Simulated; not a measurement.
# Li2PrBi2, a composed functional: a self-consistent calculation at fixed positions

Program: an electronic-structure code (development build), plane waves with its own PAW datasets. The cell is a crystal's, with a point defect. It was generated, and needn't be a real material.

## Input

Lengths are in Å, energies in eV and positions fractional. Keys for the starting density, mixing and convergence are left out.

```yaml
crystal:
  lattice:
    - [2.199015, 3.915182, 0.028742]
    - [-2.516711, 4.098604, 0.076126]
    - [-0.075476, 0.096439, 7.556213]
  atoms:
    - { symbol: Li, position: [0.643075, 0.675075, 0.370595] }
    - { symbol: Li, position: [0.015197, 0.020529, 0.511052] }
    - { symbol: Pr, position: [0.016305, 0.986886, 0.009569] }
    - { symbol: Bi, position: [0.311774, 0.352757, 0.26987] }
    - { symbol: Bi, position: [0.670822, 0.639473, 0.742466] }
kpoints:
  mp_grid: { grid: [3, 3, 1], shift: [0, 0, 0] }
magnetization:
  spin_polarized: false
scf:
  occupations: { method: methfessel_paxton, width: 0.0588 }
hamiltonian:
  pseudopotentials: { kind: paw }
  xc:
    exchange: pbe
    correlation: pbe
    exx: { coeff: 0.449, omega: 0.143 }
basis:
  ecutwfc: 420
```

## Result

The hybrid ran on the mesh above. Its free energy and density were then corrected to a 5×4×3 mesh, by adding the change that a PBE run showed between the two meshes.

- Free energy: -32158.9289 eV per cell, -6431.7858 eV per atom (its zero depends on the PAW datasets)
- Valence electrons: 49
- k-points at the start of the run: 5
- Spin: not polarised

Electrons near each atom are the smooth valence density's integral over a sphere (radii in Å: Li 1.40, Pr 1.40, Bi 1.40). The spheres may overlap, only waves up to 11 Å⁻¹ are summed, and the values aren't ionic charges.

| Atom | Electrons |
|---|---|
| Li 1 | 2.78 |
| Li 2 | 2.46 |
| Pr 3 | 10.21 |
| Bi 4 | 12.99 |
| Bi 5 | 12.88 |

Long-wave Fourier components of the smooth valence density, as its integral over the cell times exp(-iG·r), in electrons:

| h k l | d, Å | Re | Im |
|---|---|---|---|
| 0 0 1 | 7.553 | 4.17 | -2.31 |
| 0 1 0 | 4.200 | -4.20 | 1.90 |
| 1 1 0 | 3.997 | -0.34 | -3.26 |
| 1 0 0 | 3.923 | -0.53 | 0.15 |
| 0 0 2 | 3.777 | -10.2 | 2.40 |
| 0 1 1 | 3.718 | -7.05 | 0.23 |
| 0 1 -1 | 3.626 | 19.9 | 0.15 |
| 1 1 1 | 3.569 | 21.6 | 2.60 |
| 1 1 -1 | 3.497 | -9.04 | -0.63 |
| 1 0 -1 | 3.486 | 21.5 | -0.58 |
| 1 0 1 | 3.476 | -9.20 | -1.19 |
| 0 1 2 | 2.850 | 16.2 | -2.09 |
| 1 1 2 | 2.780 | 12.2 | -1.96 |
| 0 1 -2 | 2.768 | 14.9 | 2.47 |

A later search on this cell and these settings reached a state 80 meV per atom lower, so the state above isn't the ground state.
